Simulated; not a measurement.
# CNOH3, revPBE: a self-consistent calculation at fixed positions

Program: an electronic-structure code (development build), plane waves with its own PAW datasets. The system is an isolated atom, molecule or cluster in a periodic box.

## Input

Lengths are in Å, energies in eV and positions fractional. Keys for the starting density, mixing and convergence are left out.

```yaml
crystal:
  lattice:
    - [11.641261, 0.0, 0.0]
    - [0.0, 10.678364, 0.0]
    - [0.0, 0.0, 11.601012]
  atoms:
    - { symbol: C, position: [0.465716652, 0.52592383, 0.480024429] }
    - { symbol: "N", position: [0.565421268, 0.577026439, 0.526386693] }
    - { symbol: O, position: [0.612012314, 0.537192248, 0.610666229] }
    - { symbol: H, position: [0.387987686, 0.567587432, 0.523352045] }
    - { symbol: H, position: [0.444308977, 0.539615089, 0.389333771] }
    - { symbol: H, position: [0.452175549, 0.422973561, 0.50454215] }
kpoints:
  mp_grid: { grid: [1, 1, 1], shift: [0.0, 0.0, 0.0] }
magnetization:
  spin_polarized: false
scf:
  occupations: { method: cold, width: 0.1453 }
  lower_state_search: "off"
hamiltonian:
  pseudopotentials: { kind: paw }
  xc: revpbe
basis:
  ecutwfc: 420
```

## Result

- Free energy: -1250.9250 eV per cell, -208.4875 eV per atom (its zero depends on the PAW datasets)
- Energy extrapolated to zero smearing: -1250.9250 eV per cell
- Valence electrons: 18
- k-points at the start of the run: 1
- Spin: not polarised

Electrons near each atom are the smooth valence density's integral over a sphere (radii in Å: C 1.06, N 1.02, O 0.95, H 0.66). The spheres may overlap, only waves up to 11 Å⁻¹ are summed, and the values aren't ionic charges.

| Atom | Electrons |
|---|---|
| C 1 | 4.77 |
| N 2 | 5.80 |
| O 3 | 5.97 |
| H 4 | 0.81 |
| H 5 | 0.87 |
| H 6 | 0.81 |

Long-wave Fourier components of the smooth valence density, as its integral over the cell times exp(-iG·r), in electrons:

| h k l | d, Å | Re | Im |
|---|---|---|---|
| 1 0 0 | 11.641 | -15.2 | 3.88 |
| 0 0 1 | 11.601 | -15.7 | 3.73 |
| 0 1 0 | 10.678 | -16.3 | 4.44 |
| 1 0 1 | 8.217 | 10.5 | -5.62 |
| 1 0 -1 | 8.217 | 16.4 | -0.25 |
| 1 1 0 | 7.869 | 12.3 | -7.20 |
| 1 -1 0 | 7.869 | 15.3 | 0.19 |
| 0 1 1 | 7.857 | 13.2 | -7.37 |
| 0 1 -1 | 7.857 | 15.2 | -0.47 |
| 1 1 1 | 6.512 | -7.37 | 7.68 |
| 1 1 -1 | 6.512 | -14.4 | 4.15 |
| 1 -1 1 | 6.512 | -11.4 | 2.52 |
| 1 -1 -1 | 6.512 | -15.4 | -3.85 |
| 2 0 0 | 5.821 | 8.49 | -5.49 |

This state isn't known to be the ground state.
